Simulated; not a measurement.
# Zr3GeO7, r2SCAN: a self-consistent calculation at fixed positions

Program: an electronic-structure code (development build), plane waves with its own PAW datasets. The cell is a crystal's, with a point defect. It was generated, and needn't be a real material.

## Input

Lengths are in Å, energies in eV and positions fractional. Keys for the starting density, mixing and convergence are left out.

```yaml
crystal:
  lattice:
    - [0.119214, 5.148866, 0.076992]
    - [5.303801, 0.119214, -0.041577]
    - [2.75492, 2.553648, -5.259739]
  atoms:
    - { symbol: Zr, position: [0.496412, 0.50226, 0.005285] }
    - { symbol: Zr, position: [0.755243, 0.243676, 0.507208] }
    - { symbol: Zr, position: [0.243768, 0.759719, 0.510361] }
    - { symbol: Ge, position: [0.995675, 0.004969, 0.001548] }
    - { symbol: O, position: [0.538502, 0.546615, 0.31825] }
    - { symbol: O, position: [0.472909, 0.866117, 0.678268] }
    - { symbol: O, position: [0.159521, 0.140392, 0.318279] }
    - { symbol: O, position: [0.856855, 0.454153, 0.682064] }
    - { symbol: O, position: [0.299263, 0.288429, 0.839425] }
    - { symbol: O, position: [0.695112, 0.128016, 0.174952] }
    - { symbol: O, position: [0.865098, 0.878528, 0.820227] }
kpoints:
  mp_grid: { grid: [4, 4, 4], shift: [0.5, 0.5, 0.5] }
magnetization:
  spin_polarized: false
scf:
  occupations: { method: fermi_dirac }
  lower_state_search: "off"
hamiltonian:
  pseudopotentials: { kind: paw }
  xc: r2scan
basis:
  ecutwfc: 500
```

## Result

- Free energy: -20882.8671 eV per cell, -1898.4425 eV per atom (its zero depends on the PAW datasets)
- Energy extrapolated to zero smearing: -20882.8670 eV per cell
- Valence electrons: 92
- k-points at the start of the run: 32
- Spin: not polarised

Electrons near each atom are the smooth valence density's integral over a sphere (radii in Å: Zr 1.40, Ge 1.40, O 0.95). The spheres may overlap, only waves up to 11 Å⁻¹ are summed, and the values aren't ionic charges.

| Atom | Electrons |
|---|---|
| Zr 1 | 9.81 |
| Zr 2 | 10.00 |
| Zr 3 | 10.02 |
| Ge 4 | 13.70 |
| O 5 | 5.75 |
| O 6 | 5.78 |
| O 7 | 5.81 |
| O 8 | 5.75 |
| O 9 | 5.73 |
| O 10 | 5.76 |
| O 11 | 5.73 |

Long-wave Fourier components of the smooth valence density, as its integral over the cell times exp(-iG·r), in electrons:

| h k l | d, Å | Re | Im |
|---|---|---|---|
| 0 0 1 | 5.275 | 1.52 | 5.25 |
| 0 1 1 | 4.768 | -0.83 | -3.80 |
| 0 1 0 | 4.703 | 7.08 | -5.67 |
| 1 0 0 | 4.680 | -0.43 | 4.16 |
| 1 0 1 | 4.568 | 3.75 | 5.32 |
| 1 1 1 | 3.779 | 1.67 | 0.58 |
| 1 -1 0 | 3.609 | 10.9 | 2.45 |
| 1 1 0 | 3.087 | 23.9 | -3.75 |
| 1 1 2 | 3.057 | 25.3 | 0.97 |
| 1 -1 -1 | 3.026 | 27.7 | 5.81 |
| 0 1 2 | 2.954 | 5.42 | 0.62 |
| 1 0 -1 | 2.945 | 5.42 | -2.05 |
| 1 -1 1 | 2.933 | 28.9 | -2.63 |
| 0 1 -1 | 2.907 | 12.4 | -1.94 |

This state isn't known to be the ground state.
